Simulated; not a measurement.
# Tb2Ag2Sb4, r2SCAN: a self-consistent calculation at fixed positions

Program: an electronic-structure code (development build), plane waves with its own PAW datasets. The cell is a known structure type with other elements put in, then strained and with its atoms displaced. It was generated, and needn't be a real material.

## Input

Lengths are in Å, energies in eV and positions fractional. Keys for the starting density, mixing and convergence are left out.

```yaml
crystal:
  lattice:
    - [4.299921, 0.081396, -0.009609]
    - [0.081396, 4.258169, 0.0907]
    - [-0.022323, 0.210708, 9.456662]
  atoms:
    - { symbol: Tb, position: [0.18989, 0.260203, 0.750266] }
    - { symbol: Tb, position: [0.730486, 0.732647, 0.257862] }
    - { symbol: Ag, position: [0.790013, 0.258835, 0.986117] }
    - { symbol: Ag, position: [0.277451, 0.770951, 0.014237] }
    - { symbol: Sb, position: [0.760614, 0.214498, 0.501471] }
    - { symbol: Sb, position: [0.264139, 0.737815, 0.490999] }
    - { symbol: Sb, position: [0.243122, 0.219998, 0.158842] }
    - { symbol: Sb, position: [0.72758, 0.758928, 0.820964] }
kpoints:
  mp_grid: { grid: [4, 4, 2], shift: [0.0, 0.0, 0.0] }
magnetization:
  spin_polarized: false
scf:
  occupations: { method: fermi_dirac }
  lower_state_search: standard
hamiltonian:
  pseudopotentials: { kind: paw }
  xc: r2scan
basis:
  ecutwfc: 500
```

## Result

- Free energy: -61110.5543 eV per cell, -7638.8193 eV per atom (its zero depends on the PAW datasets)
- Energy extrapolated to zero smearing: -61110.4623 eV per cell
- Valence electrons: 136
- k-points at the start of the run: 20
- Spin: not polarised

Electrons near each atom are the smooth valence density's integral over a sphere (radii in Å: Tb 1.40, Ag 1.40, Sb 1.40). The spheres may overlap, only waves up to 11 Å⁻¹ are summed, and the values aren't ionic charges.

| Atom | Electrons |
|---|---|
| Tb 1 | 16.94 |
| Tb 2 | 16.92 |
| Ag 3 | 18.46 |
| Ag 4 | 18.49 |
| Sb 5 | 13.23 |
| Sb 6 | 13.23 |
| Sb 7 | 13.52 |
| Sb 8 | 13.41 |

Long-wave Fourier components of the smooth valence density, as its integral over the cell times exp(-iG·r), in electrons:

| h k l | d, Å | Re | Im |
|---|---|---|---|
| 0 0 1 | 9.450 | 20.8 | 0.19 |
| 0 0 2 | 4.725 | 12.4 | 1.03 |
| 1 0 0 | 4.298 | 3.43 | 0.57 |
| 0 1 0 | 4.253 | 3.03 | 0.26 |
| 0 1 1 | 3.943 | 13.2 | -2.86 |
| 1 0 -1 | 3.921 | -3.47 | -7.91 |
| 1 0 1 | 3.903 | 5.59 | 3.47 |
| 0 1 -1 | 3.816 | -11.0 | -1.39 |
| 0 1 2 | 3.232 | -10.2 | -3.81 |
| 1 0 -2 | 3.188 | 18.7 | -2.13 |
| 1 0 2 | 3.170 | -21.7 | -3.43 |
| 0 0 3 | 3.150 | -9.45 | -5.04 |
| 0 1 -2 | 3.094 | 16.4 | -0.06 |
| 1 1 0 | 3.082 | 1.99 | -15.8 |

This state isn't known to be the ground state.
